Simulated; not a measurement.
# AgSmO2, PBE: a self-consistent calculation at fixed positions

Program: an electronic-structure code (development build), plane waves with its own PAW datasets. The cell is a known structure type with other elements put in, then strained and with its atoms displaced. It was generated, and needn't be a real material.

## Input

Lengths are in Å, energies in eV and positions fractional. Keys for the starting density, mixing and convergence are left out.

```yaml
crystal:
  lattice:
    - [1.857812, 3.239982, -0.003706]
    - [-1.954637, 3.295884, 0.121323]
    - [-0.162214, -2.07299, 5.816611]
  atoms:
    - { symbol: Ag, position: [0.964471, 0.015397, 0.001289] }
    - { symbol: Sm, position: [0.48048, 0.512872, 0.49805] }
    - { symbol: O, position: [0.080914, 0.109935, 0.322633] }
    - { symbol: O, position: [0.930851, 0.891876, 0.686067] }
kpoints:
  mp_grid: { grid: [6, 5, 3], shift: [0.5, 0.5, 0.5] }
magnetization:
  spin_polarized: false
scf:
  occupations: { method: fermi_dirac }
  lower_state_search: "off"
hamiltonian:
  pseudopotentials: { kind: paw }
  xc: pbe
basis:
  ecutwfc: 420
```

## Result

- Free energy: -16968.2016 eV per cell, -4242.0504 eV per atom (its zero depends on the PAW datasets)
- Energy extrapolated to zero smearing: -16967.8345 eV per cell
- Valence electrons: 47
- k-points at the start of the run: 45
- Spin: not polarised

Electrons near each atom are the smooth valence density's integral over a sphere (radii in Å: Ag 1.40, Sm 1.40, O 0.95). The spheres may overlap, only waves up to 11 Å⁻¹ are summed, and the values aren't ionic charges.

| Atom | Electrons |
|---|---|
| Ag 1 | 18.59 |
| Sm 2 | 13.66 |
| O 3 | 5.71 |
| O 4 | 5.71 |

Long-wave Fourier components of the smooth valence density, as its integral over the cell times exp(-iG·r), in electrons:

| h k l | d, Å | Re | Im |
|---|---|---|---|
| 0 0 1 | 5.844 | -0.96 | -0.16 |
| 0 1 0 | 3.315 | 11.4 | -0.58 |
| 1 1 -1 | 3.190 | 10.1 | 1.40 |
| 1 0 0 | 3.173 | 12.0 | 1.46 |
| 1 1 0 | 3.095 | 25.4 | 1.83 |
| 1 0 -1 | 3.085 | 21.7 | 3.91 |
| 0 1 -1 | 3.037 | 23.6 | -1.88 |
| 0 0 2 | 2.922 | 15.2 | 0.33 |
| 0 1 1 | 2.751 | 12.0 | -1.53 |
| 1 1 -2 | 2.576 | 10.7 | 1.63 |
| 1 0 1 | 2.563 | 11.8 | 3.76 |
| 1 1 1 | 2.432 | -4.07 | 1.41 |
| 1 0 -2 | 2.430 | -3.67 | 1.73 |
| 0 1 -2 | 2.329 | -3.62 | -0.48 |

This state isn't known to be the ground state.
